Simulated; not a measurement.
# MgCNi3, r2SCAN: a self-consistent calculation at fixed positions

Program: an electronic-structure code (development build), plane waves with its own PAW datasets. The cell is strained, with displaced atoms. It was generated, and needn't be a real material.

## Input

Lengths are in Å, energies in eV and positions fractional. Keys for the starting density, mixing and convergence are left out.

```yaml
crystal:
  lattice:
    - [3.796432, -0.007858, -0.009602]
    - [-0.007858, 3.848599, 0.007685]
    - [-0.009602, 0.007685, 3.830381]
  atoms:
    - { symbol: Mg, position: [0.038185, 0.996286, 0.006262], spin: 0.0 }
    - { symbol: C, position: [0.508278, 0.501899, 0.53767], spin: 0.0 }
    - { symbol: Ni, position: [0.025645, 0.493206, 0.483957], spin: 2.0 }
    - { symbol: Ni, position: [0.569201, 0.059777, 0.53343], spin: 2.0 }
    - { symbol: Ni, position: [0.484451, 0.501661, 0.016881], spin: 2.0 }
kpoints:
  mp_grid: { grid: [5, 5, 5], shift: [0.5, 0.5, 0.0] }
magnetization:
  spin_polarized: true
  magnetic_field: -63.27
scf:
  occupations: { method: cold, width: 0.0519 }
hamiltonian:
  pseudopotentials: { kind: paw }
  xc: r2scan
basis:
  ecutwfc: 500
```

## Result

- Free energy: -19713.8479 eV per cell, -3942.7696 eV per atom (its zero depends on the PAW datasets)
- Energy extrapolated to zero smearing: -19713.8485 eV per cell
- Valence electrons: 68
- k-points at the start of the run: 63
- Spin: collinear
- Total spin moment of the cell: about -0.2 μB

Electrons near each atom are the smooth valence density's integral over a sphere (radii in Å: Mg 1.40, C 1.06, Ni 1.38). The spheres may overlap, only waves up to 11 Å⁻¹ are summed, and the values aren't ionic charges. The spin moments are the program's own, from other spheres that don't overlap.

| Atom | Electrons | Spin moment, μB |
|---|---|---|
| Mg 1 | 9.23 | 0.00 |
| C 2 | 4.26 | -0.01 |
| Ni 3 | 18.24 | -0.13 |
| Ni 4 | 18.30 | -0.06 |
| Ni 5 | 18.22 | 0.01 |

Long-wave Fourier components of the smooth valence density, as its integral over the cell times exp(-iG·r), in electrons:

| h k l | d, Å | Re | Im |
|---|---|---|---|
| 0 1 0 | 3.849 | -11.1 | -5.84 |
| 0 0 1 | 3.830 | -9.60 | 0.39 |
| 1 0 0 | 3.796 | -8.90 | 0.71 |
| 0 1 1 | 2.720 | -2.09 | 9.95 |
| 0 1 -1 | 2.709 | -4.00 | 1.07 |
| 1 -1 0 | 2.708 | -4.17 | 2.95 |
| 1 0 -1 | 2.703 | -3.92 | -3.09 |
| 1 1 0 | 2.697 | -0.20 | 10.5 |
| 1 0 1 | 2.690 | -7.07 | -9.34 |
| 1 -1 -1 | 2.218 | 37.6 | -0.91 |
| 1 1 -1 | 2.206 | 36.0 | -8.07 |
| 1 -1 1 | 2.205 | 37.8 | -5.50 |
| 1 1 1 | 2.204 | 32.9 | -11.2 |
| 0 2 0 | 1.924 | 34.3 | -6.08 |

This state isn't known to be the ground state.
